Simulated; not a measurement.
# PdBr2, r2SCAN: a self-consistent calculation at fixed positions

Program: an electronic-structure code (development build), plane waves with its own PAW datasets. The cell is a known structure type with other elements put in, at an estimated volume. It was generated, and needn't be a real material.

## Input

Lengths are in Å, energies in eV and positions fractional. Keys for the starting density, mixing and convergence are left out.

```yaml
crystal:
  lattice:
    - [1.95112209, 3.37944003, 0.0]
    - [-1.95112209, 3.37944003, 0.0]
    - [0.0, 0.0, 5.06123995]
  atoms:
    - { symbol: Pd, position: [0.0, 0.0, 0.0] }
    - { symbol: Br, position: [0.33333, 0.33334, 0.25] }
    - { symbol: Br, position: [0.66667, 0.66666, 0.75] }
kpoints:
  mp_grid: { grid: [5, 5, 4], shift: [0.0, 0.0, 0.0] }
magnetization:
  spin_polarized: false
scf:
  occupations: { method: fermi_dirac }
  lower_state_search: "off"
hamiltonian:
  pseudopotentials: { kind: paw }
  xc: r2scan
basis:
  ecutwfc: 500
```

## Result

- Free energy: -12572.0426 eV per cell, -4190.6809 eV per atom (its zero depends on the PAW datasets)
- Energy extrapolated to zero smearing: -12571.9854 eV per cell
- Valence electrons: 32
- k-points at the start of the run: 17
- Spin: not polarised

Electrons near each atom are the smooth valence density's integral over a sphere (radii in Å: Pd 1.40, Br 1.40). The spheres may overlap, only waves up to 11 Å⁻¹ are summed, and the values aren't ionic charges.

| Atom | Electrons |
|---|---|
| Pd 1 | 17.25 |
| Br 2 | 6.12 |
| Br 3 | 6.12 |

Long-wave Fourier components of the smooth valence density, as the integral over the cell of the density times exp(-iG·r), in electrons:

| h k l | d, Å | Re | Im |
|---|---|---|---|
| 0 0 1 | 5.061 | 15.2 | 0.00 |
| 0 1 0 | 3.379 | 9.21 | 0.00 |
| 1 1 0 | 3.379 | 9.21 | 0.00 |
| 1 0 0 | 3.379 | 9.21 | 0.00 |
| 0 1 1 | 2.811 | 6.72 | 0.00 |
| 0 1 -1 | 2.811 | 15.3 | 0.00 |
| 1 1 1 | 2.811 | 15.3 | 0.00 |
| 1 1 -1 | 2.811 | 6.72 | 0.00 |
| 1 0 1 | 2.811 | 6.72 | 0.00 |
| 1 0 -1 | 2.811 | 15.3 | 0.00 |
| 0 0 2 | 2.531 | 6.21 | 0.00 |
| 0 1 2 | 2.026 | 8.36 | 0.00 |
| 0 1 -2 | 2.026 | 8.41 | 0.00 |
| 1 0 2 | 2.026 | 8.36 | 0.00 |

This state isn't known to be the ground state.
